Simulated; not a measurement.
# Sr2InTaTl6, PBE with spin-orbit coupling: a self-consistent calculation at fixed positions

Program: an electronic-structure code (development build), plane waves with its own PAW datasets. The cell is a known structure type with other elements put in, at an estimated volume. It was generated, and needn't be a real material.

## Input

Lengths are in Å, energies in eV and positions fractional. Keys for the starting density, mixing and convergence are left out.

```yaml
crystal:
  lattice:
    - [0.0, 7.093838, 0.0]
    - [7.093838, 0.0, 0.0]
    - [3.546919, 3.546919, -5.029083]
  atoms:
    - { symbol: Sr, position: [0.75, 0.25, 0.5] }
    - { symbol: Sr, position: [0.25, 0.75, 0.5] }
    - { symbol: In, position: [0.0, 0.0, 0.0] }
    - { symbol: Ta, position: [0.5, 0.5, 0.0] }
    - { symbol: Tl, position: [0.2641, 0.2641, 0.4718] }
    - { symbol: Tl, position: [0.7359, 0.7359, 0.5282] }
    - { symbol: Tl, position: [0.28, 0.2229, 0.0] }
    - { symbol: Tl, position: [0.2229, 0.72, 0.0] }
    - { symbol: Tl, position: [0.72, 0.7771, 0.0] }
    - { symbol: Tl, position: [0.7771, 0.28, 0.0] }
kpoints:
  mp_grid: { grid: [3, 3, 4], shift: [0.5, 0.5, 0.0] }
magnetization:
  noncollinear: true
  spin_orbit: true
scf:
  occupations: { method: fermi_dirac, width: 0.0247 }
hamiltonian:
  pseudopotentials: { kind: paw_fr }
  xc: pbe
basis:
  ecutwfc: 420
```

## Result

- Free energy: -91517.0407 eV per cell, -9151.7041 eV per atom (its zero depends on the PAW datasets)
- Energy extrapolated to zero smearing: -91517.0345 eV per cell
- Valence electrons: 124
- k-points at the start of the run: 19
- Spin: spinor wavefunctions, with every site's spin moment under 0.01 μB

Electrons near each atom are the smooth valence density's integral over a sphere (radii in Å: Sr 1.40, In 1.40, Ta 1.40, Tl 1.40). The spheres may overlap, only waves up to 11 Å⁻¹ are summed, and the values aren't ionic charges.

| Atom | Electrons |
|---|---|
| Sr 1 | 8.04 |
| Sr 2 | 8.04 |
| In 3 | 12.12 |
| Ta 4 | 12.06 |
| Tl 5 | 11.67 |
| Tl 6 | 11.67 |
| Tl 7 | 11.63 |
| Tl 8 | 11.63 |
| Tl 9 | 11.63 |
| Tl 10 | 11.63 |

Long-wave Fourier components of the smooth valence density, as its integral over the cell times exp(-iG·r), in electrons:

| h k l | d, Å | Re | Im |
|---|---|---|---|
| 0 1 0 | 5.797 | -2.01 | 0.00 |
| 0 1 1 | 5.797 | -2.01 | 0.00 |
| 1 0 0 | 5.797 | -2.01 | 0.00 |
| 1 0 1 | 5.797 | -2.02 | 0.00 |
| 0 0 1 | 5.029 | 26.9 | 0.00 |
| 1 1 1 | 5.016 | 25.2 | 0.00 |
| 1 -1 0 | 5.016 | 25.2 | 0.00 |
| 1 1 0 | 3.551 | 10.4 | 0.00 |
| 1 1 2 | 3.551 | 10.4 | 0.00 |
| 1 -1 1 | 3.551 | 10.4 | 0.00 |
| 1 -1 -1 | 3.551 | 10.4 | 0.00 |
| 0 2 1 | 3.547 | 13.3 | 0.00 |
| 2 0 1 | 3.547 | 13.3 | 0.00 |
| 0 1 2 | 3.031 | 4.41 | 0.00 |

This state isn't known to be the ground state.
